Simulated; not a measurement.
# AuInLu, a composed functional: a self-consistent calculation at fixed positions

Program: an electronic-structure code (development build), plane waves with its own PAW datasets. The cell is a crystal's, with a point defect. It was generated, and needn't be a real material.

## Input

Lengths are in Å, energies in eV and positions fractional. Keys for the starting density, mixing and convergence are left out.

```yaml
crystal:
  lattice:
    - [-0.040271, 3.337135, 3.365425]
    - [3.410794, -0.086423, 3.411577]
    - [3.363879, 3.336372, -0.039509]
  atoms:
    - { symbol: Au, position: [0.339472, 0.307788, 0.171956] }
    - { symbol: In, position: [0.018285, 0.958819, 0.990123] }
    - { symbol: Lu, position: [0.468527, 0.563749, 0.446549] }
kpoints:
  mp_grid: { grid: [5, 5, 5], shift: [0.0, 0.0, 0.0] }
magnetization:
  spin_polarized: false
scf:
  occupations: { method: methfessel_paxton, width: 0.1931 }
  lower_state_search: "off"
hamiltonian:
  pseudopotentials: { kind: paw }
  xc:
    exchange: { pbe: { weight: 1.0, kappa: 1.085, mu: 0.1873 } }
    correlation: lda
basis:
  ecutwfc: 420
```

## Result

- Free energy: -33602.6640 eV per cell, -11200.8880 eV per atom (its zero depends on the PAW datasets)
- Energy extrapolated to zero smearing: -33602.6626 eV per cell
- Valence electrons: 57
- k-points at the start of the run: 63
- Spin: not polarised

Electrons near each atom are the smooth valence density's integral over a sphere (radii in Å: Au 1.40, In 1.40, Lu 1.40). The spheres may overlap, only waves up to 11 Å⁻¹ are summed, and the values aren't ionic charges.

| Atom | Electrons |
|---|---|
| Au 1 | 18.07 |
| In 2 | 11.59 |
| Lu 3 | 22.89 |

Long-wave Fourier components of the smooth valence density, as its integral over the cell times exp(-iG·r), in electrons:

| h k l | d, Å | Re | Im |
|---|---|---|---|
| 0 1 0 | 3.993 | -14.2 | -3.36 |
| 1 0 0 | 3.922 | -17.6 | -17.0 |
| 0 0 1 | 3.921 | -2.51 | -18.4 |
| 1 1 1 | 3.860 | -4.28 | 12.0 |
| 1 1 0 | 3.407 | 18.5 | 7.87 |
| 0 1 1 | 3.407 | 13.4 | -0.17 |
| 1 0 1 | 3.378 | 11.2 | 9.79 |
| 1 -1 0 | 2.430 | 27.1 | 4.40 |
| 0 1 -1 | 2.430 | 23.1 | -15.9 |
| 1 2 1 | 2.411 | 26.1 | -7.84 |
| 1 0 -1 | 2.407 | 25.2 | -11.1 |
| 2 1 1 | 2.369 | 24.6 | -2.27 |
| 1 1 2 | 2.369 | 27.7 | 8.64 |
| 1 2 0 | 2.073 | 0.92 | 11.3 |

This state isn't known to be the ground state.
